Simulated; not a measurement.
# CGeCl5, r2SCAN: a self-consistent calculation at fixed positions

Program: an electronic-structure code (development build), plane waves with its own PAW datasets. The system is an isolated atom, molecule or cluster in a periodic box.

## Input

Lengths are in Å, energies in eV and positions fractional. Keys for the starting density, mixing and convergence are left out.

```yaml
crystal:
  lattice:
    - [13.106077, 0.0, 0.0]
    - [0.0, 11.318579, 0.0]
    - [0.0, 0.0, 12.194998]
  atoms:
    - { symbol: C, position: [0.448818458, 0.466912265, 0.425494423], spin: 0.0 }
    - { symbol: Ge, position: [0.507735945, 0.467244085, 0.565838013], spin: 1.0 }
    - { symbol: Cl, position: [0.432329614, 0.616496132, 0.380764182], spin: 0.0 }
    - { symbol: Cl, position: [0.519639577, 0.38089607, 0.330139977], spin: 0.0 }
    - { symbol: Cl, position: [0.323371885, 0.39939376, 0.439086489], spin: 0.0 }
    - { symbol: Cl, position: [0.447055173, 0.61910393, 0.669860023], spin: 0.0 }
    - { symbol: Cl, position: [0.676628115, 0.482550827, 0.547888354], spin: 0.0 }
kpoints:
  mp_grid: { grid: [1, 1, 1], shift: [0.0, 0.0, 0.0] }
magnetization:
  spin_polarized: true
scf:
  occupations: { method: fermi_dirac }
hamiltonian:
  pseudopotentials: { kind: paw }
  xc: r2scan
basis:
  ecutwfc: 500
```

## Result

- Free energy: -9973.8640 eV per cell, -1424.8377 eV per atom (its zero depends on the PAW datasets)
- Energy extrapolated to zero smearing: -9973.8636 eV per cell
- Valence electrons: 53
- k-points at the start of the run: 1
- Spin: collinear
- Total spin moment of the cell: about 1.0 μB

Electrons near each atom are the smooth valence density's integral over a sphere (radii in Å: C 1.06, Ge 1.40, Cl 1.28). The spheres may overlap, only waves up to 11 Å⁻¹ are summed, and the values aren't ionic charges. The spin moments are the program's own, from other spheres that don't overlap.

| Atom | Electrons | Spin moment, μB |
|---|---|---|
| C 1 | 4.11 | 0.08 |
| Ge 2 | 13.13 | 0.12 |
| Cl 3 | 6.31 | 0.03 |
| Cl 4 | 6.33 | 0.00 |
| Cl 5 | 6.30 | 0.00 |
| Cl 6 | 6.15 | 0.10 |
| Cl 7 | 6.18 | 0.10 |

Long-wave Fourier components of the smooth valence density, as its integral over the cell times exp(-iG·r), in electrons:

| h k l | d, Å | Re | Im |
|---|---|---|---|
| 1 0 0 | 13.106 | -42.4 | -4.66 |
| 0 0 1 | 12.195 | -39.8 | -1.27 |
| 0 1 0 | 11.319 | -43.6 | -3.62 |
| 1 0 1 | 8.928 | 27.0 | 3.51 |
| 1 0 -1 | 8.928 | 34.8 | 2.09 |
| 1 1 0 | 8.566 | 35.7 | 3.92 |
| 1 -1 0 | 8.566 | 33.9 | 0.71 |
| 0 1 1 | 8.296 | 28.4 | 3.78 |
| 0 1 -1 | 8.296 | 38.9 | 4.41 |
| 1 1 1 | 7.010 | -17.9 | -1.47 |
| 1 1 -1 | 7.010 | -33.7 | -4.90 |
| 1 -1 1 | 7.010 | -27.4 | 0.39 |
| 1 -1 -1 | 7.010 | -25.6 | 1.68 |
| 2 0 0 | 6.553 | 22.4 | 7.60 |

This state isn't known to be the ground state.
